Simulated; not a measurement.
# Ni3Se4Cs2, r2SCAN: a self-consistent calculation at fixed positions

Program: an electronic-structure code (development build), plane waves with its own PAW datasets. The cell is a known structure type with other elements put in, then strained and with its atoms displaced. It was generated, and needn't be a real material.

## Input

Lengths are in Å, energies in eV and positions fractional. Keys for the starting density, mixing and convergence are left out.

```yaml
crystal:
  lattice:
    - [-5.108781, -0.038441, 3.213474]
    - [5.071512, -0.004265, 3.150134]
    - [0.002765, 6.666758, 3.136358]
  atoms:
    - { symbol: Ni, position: [0.940251, 0.990707, 0.000407] }
    - { symbol: Se, position: [0.687145, 0.031426, 0.228308] }
    - { symbol: Se, position: [0.276161, 0.962754, 0.737161] }
    - { symbol: Se, position: [0.935207, 0.287492, 0.749129] }
    - { symbol: Se, position: [0.039758, 0.694694, 0.253688] }
    - { symbol: Ni, position: [0.940868, 0.482605, 0.01893] }
    - { symbol: Ni, position: [0.498386, 0.983969, 0.971583] }
    - { symbol: Cs, position: [0.629972, 0.621469, 0.708152] }
    - { symbol: Cs, position: [0.327648, 0.303874, 0.298783] }
kpoints:
  mp_grid: { grid: [4, 4, 3], shift: [0.5, 0.0, 0.0] }
magnetization:
  spin_polarized: false
scf:
  occupations: { method: fermi_dirac, width: 0.0654 }
  lower_state_search: "off"
hamiltonian:
  pseudopotentials: { kind: paw }
  xc: r2scan
basis:
  ecutwfc: 500
```

## Result

- Free energy: -50825.2799 eV per cell, -5647.2533 eV per atom (its zero depends on the PAW datasets)
- Energy extrapolated to zero smearing: -50825.2732 eV per cell
- Valence electrons: 136
- k-points at the start of the run: 24
- Spin: not polarised

Electrons near each atom are the smooth valence density's integral over a sphere (radii in Å: Ni 1.38, Se 1.40, Cs 1.40). The spheres may overlap, only waves up to 11 Å⁻¹ are summed, and the values aren't ionic charges.

| Atom | Electrons |
|---|---|
| Ni 1 | 17.86 |
| Se 2 | 15.28 |
| Se 3 | 15.05 |
| Se 4 | 15.16 |
| Se 5 | 15.04 |
| Ni 6 | 17.56 |
| Ni 7 | 17.64 |
| Cs 8 | 6.71 |
| Cs 9 | 6.75 |

Long-wave Fourier components of the smooth valence density, as its integral over the cell times exp(-iG·r), in electrons:

| h k l | d, Å | Re | Im |
|---|---|---|---|
| 0 0 1 | 6.688 | 46.7 | 1.14 |
| 1 -1 0 | 5.090 | -33.8 | -0.56 |
| 1 0 0 | 5.053 | 25.6 | 11.9 |
| 1 0 1 | 5.001 | 24.0 | 11.2 |
| 0 1 0 | 4.994 | 28.9 | -0.60 |
| 0 1 1 | 4.967 | 29.3 | 4.52 |
| 1 -1 -1 | 4.063 | -18.4 | 4.33 |
| 1 -1 1 | 4.038 | -17.7 | 5.83 |
| 1 0 -1 | 3.470 | 3.44 | 16.3 |
| 0 1 -1 | 3.443 | 5.01 | -3.71 |
| 1 0 2 | 3.420 | 6.49 | 3.81 |
| 0 1 2 | 3.416 | 3.25 | 5.08 |
| 0 0 2 | 3.344 | -10.7 | -2.81 |
| 1 1 1 | 3.181 | 36.7 | 7.35 |

This state isn't known to be the ground state.
